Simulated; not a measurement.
# Tl4Ge2Hf2Se8, r2SCAN: a self-consistent calculation at fixed positions

Program: an electronic-structure code (development build), plane waves with its own PAW datasets. The cell is a known structure type with other elements put in, at an estimated volume. It was generated, and needn't be a real material.

## Input

Lengths are in Å, energies in eV and positions fractional. Keys for the starting density, mixing and convergence are left out.

```yaml
crystal:
  lattice:
    - [0.0, 8.335424, 0.0]
    - [7.838116, -4.167712, 0.0]
    - [2.243567, 0.0, -6.419194]
  atoms:
    - { symbol: Tl, position: [0.62371, 0.49846, 0.76947] }
    - { symbol: Tl, position: [0.12525, 0.50154, 0.73053] }
    - { symbol: Tl, position: [0.37629, 0.50154, 0.23053] }
    - { symbol: Tl, position: [0.87475, 0.49846, 0.26947] }
    - { symbol: Ge, position: [0.62321, 0.0, 0.75] }
    - { symbol: Ge, position: [0.37679, 0.0, 0.25] }
    - { symbol: Hf, position: [0.12089, 0.0, 0.75] }
    - { symbol: Hf, position: [0.87911, 0.0, 0.25] }
    - { symbol: Se, position: [0.1977, 0.1916, 0.9972] }
    - { symbol: Se, position: [0.0061, 0.8084, 0.5028] }
    - { symbol: Se, position: [0.8023, 0.8084, 0.0028] }
    - { symbol: Se, position: [0.9939, 0.1916, 0.4972] }
    - { symbol: Se, position: [0.4434, 0.2138, 0.5362] }
    - { symbol: Se, position: [0.2296, 0.7862, 0.9638] }
    - { symbol: Se, position: [0.5566, 0.7862, 0.4638] }
    - { symbol: Se, position: [0.7704, 0.2138, 0.0362] }
kpoints:
  mp_grid: { grid: [3, 3, 3], shift: [0.0, 0.5, 0.5] }
magnetization:
  spin_polarized: false
scf:
  occupations: { method: gaussian, width: 0.215 }
  lower_state_search: "off"
hamiltonian:
  pseudopotentials: { kind: paw }
  xc: r2scan
total_charge: 1
basis:
  ecutwfc: 500
```

## Result

- Free energy: -129752.4741 eV per cell, -8109.5296 eV per atom (its zero depends on the PAW datasets)
- Energy extrapolated to zero smearing: -129752.4327 eV per cell
- Valence electrons: 259
- k-points at the start of the run: 10
- Spin: not polarised

Electrons near each atom are the smooth valence density's integral over a sphere (radii in Å: Tl 1.40, Ge 1.40, Hf 1.40, Se 1.40). The spheres may overlap, only waves up to 11 Å⁻¹ are summed, and the values aren't ionic charges.

| Atom | Electrons |
|---|---|
| Tl 1 | 11.15 |
| Tl 2 | 11.15 |
| Tl 3 | 11.15 |
| Tl 4 | 11.15 |
| Ge 5 | 12.28 |
| Ge 6 | 12.28 |
| Hf 7 | 24.02 |
| Hf 8 | 24.02 |
| Se 9 | 15.15 |
| Se 10 | 15.15 |
| Se 11 | 15.15 |
| Se 12 | 15.15 |
| Se 13 | 15.04 |
| Se 14 | 15.04 |
| Se 15 | 15.04 |
| Se 16 | 15.04 |

Long-wave Fourier components of the smooth valence density, as its integral over the cell times exp(-iG·r), in electrons:

| h k l | d, Å | Re | Im |
|---|---|---|---|
| 0 1 0 | 7.399 | 62.6 | 0.00 |
| 1 0 0 | 7.263 | 31.3 | 0.00 |
| 1 -1 0 | 7.263 | 31.3 | 0.00 |
| 1 0 1 | 5.250 | 29.5 | 0.00 |
| 1 -1 -1 | 5.250 | -29.5 | 0.00 |
| 1 0 -1 | 4.464 | -15.4 | 0.00 |
| 1 -1 1 | 4.464 | 15.4 | 0.00 |
| 1 1 0 | 4.245 | 16.3 | 0.00 |
| 1 -2 0 | 4.245 | 16.3 | 0.00 |
| 2 -1 0 | 4.168 | -6.92 | 0.00 |
| 1 1 1 | 4.120 | 20.0 | 0.00 |
| 1 -2 -1 | 4.120 | -20.0 | 0.00 |
| 0 2 0 | 3.700 | 12.7 | 0.00 |
| 2 0 0 | 3.631 | 2.53 | 0.00 |

This state isn't known to be the ground state.
